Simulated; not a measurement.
# Br6Rb2U, a composed functional: a self-consistent calculation at fixed positions

Program: an electronic-structure code (development build), plane waves with its own PAW datasets. The cell matches entry 1530945 of the Crystallography Open Database, at 1.042 times its volume per atom.

## Input

Lengths are in Å, energies in eV and positions fractional. Keys for the starting density, mixing and convergence are left out.

```yaml
crystal:
  lattice:
    - [0.0, 5.545542, 5.545542]
    - [5.545542, 0.0, 5.545542]
    - [5.545542, 5.545542, 0.0]
  atoms:
    - { symbol: Br, position: [0.75, 0.25, 0.25] }
    - { symbol: Br, position: [0.25, 0.75, 0.25] }
    - { symbol: Br, position: [0.25, 0.75, 0.75] }
    - { symbol: Br, position: [0.75, 0.25, 0.75] }
    - { symbol: Br, position: [0.25, 0.25, 0.75] }
    - { symbol: Br, position: [0.75, 0.75, 0.25] }
    - { symbol: Rb, position: [0.25, 0.25, 0.25] }
    - { symbol: Rb, position: [0.75, 0.75, 0.75] }
    - { symbol: U, position: [0.0, 0.0, 0.0] }
kpoints:
  mp_grid: { grid: [3, 3, 3], shift: [0.0, 0.0, 0.0] }
magnetization:
  spin_polarized: false
scf:
  occupations: { method: cold, width: 0.0143 }
  lower_state_search: "off"
hamiltonian:
  pseudopotentials: { kind: paw }
  xc: { exchange: slater, correlation: pbe }
basis:
  ecutwfc: 420
```

## Result

- Free energy: -35798.2223 eV per cell, -3977.5803 eV per atom (its zero depends on the PAW datasets)
- Energy extrapolated to zero smearing: -35798.2192 eV per cell
- Valence electrons: 74
- k-points at the start of the run: 4
- Spin: not polarised

Electrons near each atom are the smooth valence density's integral over a sphere (radii in Å: Br 1.40, Rb 1.40, U 1.40). The spheres may overlap, only waves up to 11 Å⁻¹ are summed, and the values aren't ionic charges.

| Atom | Electrons |
|---|---|
| Br 1 | 6.03 |
| Br 2 | 6.03 |
| Br 3 | 6.03 |
| Br 4 | 6.03 |
| Br 5 | 6.03 |
| Br 6 | 6.03 |
| Rb 7 | 7.40 |
| Rb 8 | 7.40 |
| U 9 | 10.87 |

Long-wave Fourier components of the smooth valence density, as the integral over the cell of the density times exp(-iG·r), in electrons:

| h k l | d, Å | Re | Im |
|---|---|---|---|
| 0 0 1 | 6.403 | 11.0 | 0.00 |
| 0 1 0 | 6.403 | 11.0 | 0.00 |
| 1 0 0 | 6.403 | 11.0 | 0.00 |
| 1 1 1 | 6.403 | 11.0 | 0.00 |
| 0 1 1 | 5.545 | 7.55 | 0.00 |
| 1 0 1 | 5.545 | 7.55 | 0.00 |
| 1 1 0 | 5.545 | 7.55 | 0.00 |
| 0 1 -1 | 3.921 | 10.2 | 0.00 |
| 1 0 -1 | 3.921 | 10.2 | 0.00 |
| 1 1 2 | 3.921 | 10.2 | 0.00 |
| 1 2 1 | 3.921 | 10.2 | 0.00 |
| 1 -1 0 | 3.921 | 10.2 | 0.00 |
| 2 1 1 | 3.921 | 10.2 | 0.00 |
| 0 1 2 | 3.344 | 6.35 | 0.00 |

This state isn't known to be the ground state.
